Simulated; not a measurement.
# I2Li2O4H7, r2SCAN: a self-consistent calculation at fixed positions

Program: an electronic-structure code (development build), plane waves with its own PAW datasets. The cell is a crystal's, with a point defect. It was generated, and needn't be a real material.

## Input

Lengths are in Å, energies in eV and positions fractional. Keys for the starting density, mixing and convergence are left out.

```yaml
crystal:
  lattice:
    - [5.294102, 0.023765, 0.041737]
    - [2.620315, 6.317522, 0.014289]
    - [1.151522, 3.091555, 6.041281]
  atoms:
    - { symbol: I, position: [0.251512, 0.133764, 0.222083] }
    - { symbol: I, position: [0.746682, 0.869119, 0.778618] }
    - { symbol: Li, position: [0.294662, 0.404705, 0.478477] }
    - { symbol: Li, position: [0.704185, 0.590176, 0.521235] }
    - { symbol: O, position: [0.989314, 0.707108, 0.306448] }
    - { symbol: O, position: [0.016896, 0.292775, 0.693706] }
    - { symbol: O, position: [0.603459, 0.484695, 0.305182] }
    - { symbol: O, position: [0.390566, 0.519177, 0.690877] }
    - { symbol: H, position: [0.978226, 0.71229, 0.165642] }
    - { symbol: H, position: [0.018346, 0.286133, 0.829958] }
    - { symbol: H, position: [0.927845, 0.183762, 0.71384] }
    - { symbol: H, position: [0.564758, 0.629732, 0.170337] }
    - { symbol: H, position: [0.436376, 0.371122, 0.825675] }
    - { symbol: H, position: [0.724227, 0.36321, 0.26231] }
    - { symbol: H, position: [0.272465, 0.634317, 0.737199] }
kpoints:
  mp_grid: { grid: [4, 3, 3], shift: [0.5, 0.5, 0.5] }
magnetization:
  spin_polarized: false
scf:
  occupations: { method: fermi_dirac }
  lower_state_search: "off"
hamiltonian:
  pseudopotentials: { kind: paw }
  xc: r2scan
total_charge: -1
basis:
  ecutwfc: 500
```

## Result

- Free energy: -17855.4073 eV per cell, -1190.3605 eV per atom (its zero depends on the PAW datasets)
- Energy extrapolated to zero smearing: -17855.4073 eV per cell
- Valence electrons: 72
- k-points at the start of the run: 18
- Spin: not polarised

Electrons near each atom are the smooth valence density's integral over a sphere (radii in Å: I 1.40, Li 1.40, O 0.95, H 0.66). The spheres may overlap, only waves up to 11 Å⁻¹ are summed, and the values aren't ionic charges.

| Atom | Electrons |
|---|---|
| I 1 | 15.18 |
| I 2 | 15.20 |
| Li 3 | 3.35 |
| Li 4 | 3.32 |
| O 5 | 5.85 |
| O 6 | 6.10 |
| O 7 | 6.07 |
| O 8 | 6.08 |
| H 9 | 1.09 |
| H 10 | 1.19 |
| H 11 | 1.04 |
| H 12 | 1.08 |
| H 13 | 1.06 |
| H 14 | 1.04 |
| H 15 | 1.09 |

Long-wave Fourier components of the smooth valence density, as its integral over the cell times exp(-iG·r), in electrons:

| h k l | d, Å | Re | Im |
|---|---|---|---|
| 0 0 1 | 6.035 | -6.49 | 0.31 |
| 0 1 0 | 5.617 | -0.76 | -0.56 |
| 0 1 1 | 5.561 | 1.43 | 0.71 |
| 1 0 0 | 4.881 | 1.45 | -0.08 |
| 1 1 0 | 4.559 | -14.5 | 0.02 |
| 1 1 1 | 4.491 | -17.0 | 0.39 |
| 1 0 -1 | 3.818 | 16.5 | -0.14 |
| 1 0 1 | 3.772 | -15.8 | 0.47 |
| 0 1 -1 | 3.410 | 17.3 | -0.41 |
| 0 1 2 | 3.373 | -16.1 | 0.57 |
| 1 -1 -1 | 3.178 | 29.4 | 0.12 |
| 1 -1 0 | 3.174 | 23.6 | 0.82 |
| 0 2 1 | 3.153 | -25.5 | 0.27 |
| 1 1 -1 | 3.138 | 6.19 | -0.24 |

This state isn't known to be the ground state.
